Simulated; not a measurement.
# Zn2, PBE0: a self-consistent calculation at fixed positions

Program: an electronic-structure code (development build), plane waves with its own PAW datasets. The cell is a known structure type with other elements put in, then strained and with its atoms displaced. It was generated, and needn't be a real material.

## Input

Lengths are in Å, energies in eV and positions fractional. Keys for the starting density, mixing and convergence are left out.

```yaml
crystal:
  lattice:
    - [1.667786, 2.931623, -0.086277]
    - [-1.734859, 2.970348, 0.019426]
    - [-1.804381, 0.969473, 2.942182]
  atoms:
    - { symbol: Zn, position: [0.272642, 0.471388, 0.704381] }
    - { symbol: Zn, position: [0.70819, 0.460684, 0.293497] }
kpoints:
  mp_grid: { grid: [4, 5, 4], shift: [0, 0, 0] }
magnetization:
  spin_polarized: false
scf:
  occupations: { method: fermi_dirac }
hamiltonian:
  pseudopotentials: { kind: paw }
  xc: pbe0
basis:
  ecutwfc: 420
```

## Result

The hybrid ran on the mesh above. Its free energy and density were then corrected to a 7×7×6 mesh, by adding the change that a PBE run showed between the two meshes.

- Free energy: -6636.5816 eV per cell, -3318.2908 eV per atom (its zero depends on the PAW datasets)
- Valence electrons: 24
- k-points at the start of the run: 42
- Spin: not polarised

Electrons near each atom are the smooth valence density's integral over a sphere (radii in Å: Zn 1.40). The spheres may overlap, only waves up to 11 Å⁻¹ are summed, and the values aren't ionic charges.

| Atom | Electrons |
|---|---|
| Zn 1 | 11.63 |
| Zn 2 | 11.63 |

Long-wave Fourier components of the smooth valence density, as its integral over the cell times exp(-iG·r), in electrons:

| h k l | d, Å | Re | Im |
|---|---|---|---|
| 0 0 1 | 2.896 | -4.62 | -0.03 |
| 0 1 1 | 2.852 | 3.94 | 0.88 |
| 1 1 0 | 2.814 | 3.70 | 1.04 |
| 1 0 0 | 2.709 | -3.22 | -0.19 |
| 1 0 -1 | 2.497 | -13.3 | -0.71 |
| 1 1 1 | 2.413 | -14.1 | -4.06 |
| 0 1 0 | 2.406 | -14.3 | -3.10 |
| 0 1 2 | 1.791 | 9.76 | 2.25 |
| 1 1 -1 | 1.769 | 9.63 | 2.63 |
| 1 2 1 | 1.720 | 9.86 | 5.30 |
| 1 -1 -1 | 1.698 | 9.84 | -1.58 |
| 1 0 1 | 1.689 | 11.0 | 0.73 |
| 2 1 0 | 1.685 | 9.38 | 3.25 |
| 1 0 -2 | 1.538 | 6.89 | 0.32 |

This state isn't known to be the ground state.
